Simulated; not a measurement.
# Fe4Pr2Ge4, PBE +U: a self-consistent calculation at fixed positions

Program: an electronic-structure code (development build), plane waves with its own PAW datasets. The cell matches entry 1539678 of the Crystallography Open Database, at 1.047 times its volume per atom.

## Input

Lengths are in Å, energies in eV and positions fractional. Keys for the starting density, mixing and convergence are left out.

```yaml
crystal:
  lattice:
    - [-2.05867077, 2.05867077, 5.35102095]
    - [4.11734155, -4.11734155, 10.7020419]
    - [2.05867077, 2.05867077, -5.35102095]
  atoms:
    - { symbol: Fe, position: [0.75, 0.125, 0.5] }
    - { symbol: Fe, position: [0.75, 0.625, 0.5] }
    - { symbol: Fe, position: [0.25, 0.375, 0.5] }
    - { symbol: Fe, position: [0.25, 0.875, 0.5] }
    - { symbol: Pr, position: [0.0, 0.0, 0.0] }
    - { symbol: Pr, position: [0.0, 0.5, 0.0] }
    - { symbol: Ge, position: [0.378, 0.189, 0.0] }
    - { symbol: Ge, position: [0.378, 0.689, 0.0] }
    - { symbol: Ge, position: [0.622, 0.311, 0.0] }
    - { symbol: Ge, position: [0.622, 0.811, 0.0] }
kpoints:
  mp_grid: { grid: [5, 3, 6], shift: [0.0, 0.0, 0.5] }
magnetization:
  spin_polarized: true
scf:
  occupations: { method: fermi_dirac }
hamiltonian:
  pseudopotentials: { kind: paw }
  xc: pbe
  hubbard:
    projectors: atomic
    sites:
      - { species: Fe, l: d, u_eff: 3.0 }
      - { species: Pr, l: f, u_eff: 6.41 }
basis:
  ecutwfc: 420
```

## Result

- Free energy: -48966.4087 eV per cell, -4896.6409 eV per atom (its zero depends on the PAW datasets)
- Energy extrapolated to zero smearing: -48966.3494 eV per cell
- Valence electrons: 146
- k-points at the start of the run: 45 (the crystal's symmetry wasn't imposed)
- Spin: collinear
- Total spin moment of the cell: about 4.0 μB

Electrons near each atom are the smooth valence density's integral over a sphere (radii in Å: Fe 1.40, Pr 1.40, Ge 1.40). The spheres may overlap, only waves up to 11 Å⁻¹ are summed, and the values aren't ionic charges. The spin moments are the program's own, from other spheres that don't overlap.

| Atom | Electrons | Spin moment, μB |
|---|---|---|
| Fe 1 | 15.59 | -2.60 |
| Fe 2 | 15.59 | -2.60 |
| Fe 3 | 15.59 | 2.57 |
| Fe 4 | 15.59 | 2.57 |
| Pr 5 | 10.44 | 2.02 |
| Pr 6 | 10.44 | 2.02 |
| Ge 7 | 13.22 | 0.00 |
| Ge 8 | 13.22 | 0.00 |
| Ge 9 | 13.21 | -0.02 |
| Ge 10 | 13.21 | -0.02 |

Long-wave Fourier components of the smooth valence density, as its integral over the cell times exp(-iG·r), in electrons:

| h k l | d, Å | Re | Im |
|---|---|---|---|
| 1 2 -1 | 5.351 | -35.8 | -0.02 |
| 0 2 0 | 3.843 | -16.7 | 0.00 |
| 1 0 -1 | 3.843 | -16.7 | 0.00 |
| 0 2 -1 | 3.843 | -16.6 | 0.04 |
| 1 0 0 | 3.843 | -16.6 | -0.05 |
| 1 -2 0 | 2.911 | 3.64 | -0.07 |
| 0 0 1 | 2.911 | 3.70 | -0.07 |
| 1 4 -1 | 2.696 | 33.7 | -0.02 |
| 2 2 -2 | 2.696 | 33.7 | -0.02 |
| 1 4 -2 | 2.696 | 33.5 | -0.09 |
| 2 2 -1 | 2.696 | 33.5 | 0.10 |
| 2 4 -2 | 2.675 | 15.5 | 0.00 |
| 0 4 -1 | 2.557 | 51.0 | -0.04 |
| 2 0 -1 | 2.557 | 51.0 | 0.06 |

This state isn't known to be the ground state. An open f shell has many self-consistent states, and a run often ends in a higher one.
